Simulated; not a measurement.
# Cs3F6Tl, a composed functional: a self-consistent calculation at fixed positions

Program: an electronic-structure code (development build), plane waves with its own PAW datasets. The cell is a known structure type with other elements put in, at an estimated volume. It was generated, and needn't be a real material.

## Input

Lengths are in Å, energies in eV and positions fractional. Keys for the starting density, mixing and convergence are left out.

```yaml
crystal:
  lattice:
    - [0.0, 6.586299, 0.0]
    - [6.586299, 0.0, 0.0]
    - [3.29315, 3.29315, -4.755651]
  atoms:
    - { symbol: Cs, position: [0.5, 0.5, 0.0] }
    - { symbol: F, position: [0.21, 0.21, 0.58] }
    - { symbol: F, position: [0.79, 0.79, 0.42] }
    - { symbol: Cs, position: [0.75, 0.25, 0.5] }
    - { symbol: Cs, position: [0.25, 0.75, 0.5] }
    - { symbol: F, position: [0.0, 0.29, 0.0] }
    - { symbol: F, position: [0.29, 0.0, 0.0] }
    - { symbol: F, position: [0.0, 0.71, 0.0] }
    - { symbol: F, position: [0.71, 0.0, 0.0] }
    - { symbol: Tl, position: [0.0, 0.0, 0.0] }
kpoints:
  mp_grid: { grid: [4, 4, 4], shift: [0.0, 0.0, 0.5] }
magnetization:
  spin_polarized: false
scf:
  occupations: { method: fermi_dirac }
  lower_state_search: "off"
hamiltonian:
  pseudopotentials: { kind: paw }
  xc: { exchange: pbe, correlation: pbe }
basis:
  ecutwfc: 420
```

## Result

- Free energy: -33309.5124 eV per cell, -3330.9512 eV per atom (its zero depends on the PAW datasets)
- Energy extrapolated to zero smearing: -33309.5124 eV per cell
- Valence electrons: 82
- k-points at the start of the run: 11
- Spin: not polarised

Electrons near each atom are the smooth valence density's integral over a sphere (radii in Å: Cs 1.40, F 0.96, Tl 1.40). The spheres may overlap, only waves up to 11 Å⁻¹ are summed, and the values aren't ionic charges.

| Atom | Electrons |
|---|---|
| Cs 1 | 6.70 |
| F 2 | 6.76 |
| F 3 | 6.76 |
| Cs 4 | 6.73 |
| Cs 5 | 6.73 |
| F 6 | 6.80 |
| F 7 | 6.80 |
| F 8 | 6.80 |
| F 9 | 6.80 |
| Tl 10 | 12.58 |

Long-wave Fourier components of the smooth valence density, as its integral over the cell times exp(-iG·r), in electrons:

| h k l | d, Å | Re | Im |
|---|---|---|---|
| 0 1 1 | 5.415 | 17.4 | 0.00 |
| 1 0 1 | 5.415 | 17.4 | 0.00 |
| 0 1 0 | 5.415 | 17.4 | 0.00 |
| 1 0 0 | 5.415 | 17.4 | 0.00 |
| 0 0 1 | 4.756 | 18.6 | 0.00 |
| 1 1 1 | 4.657 | 10.5 | 0.00 |
| 1 -1 0 | 4.657 | 10.5 | 0.00 |
| 1 1 2 | 3.327 | 2.41 | 0.00 |
| 1 1 0 | 3.327 | 2.41 | 0.00 |
| 1 -1 1 | 3.327 | 2.41 | 0.00 |
| 1 -1 -1 | 3.327 | 2.41 | 0.00 |
| 0 2 1 | 3.293 | 31.5 | 0.00 |
| 2 0 1 | 3.293 | 31.5 | 0.00 |
| 0 1 2 | 2.857 | 4.60 | 0.00 |

This state isn't known to be the ground state.
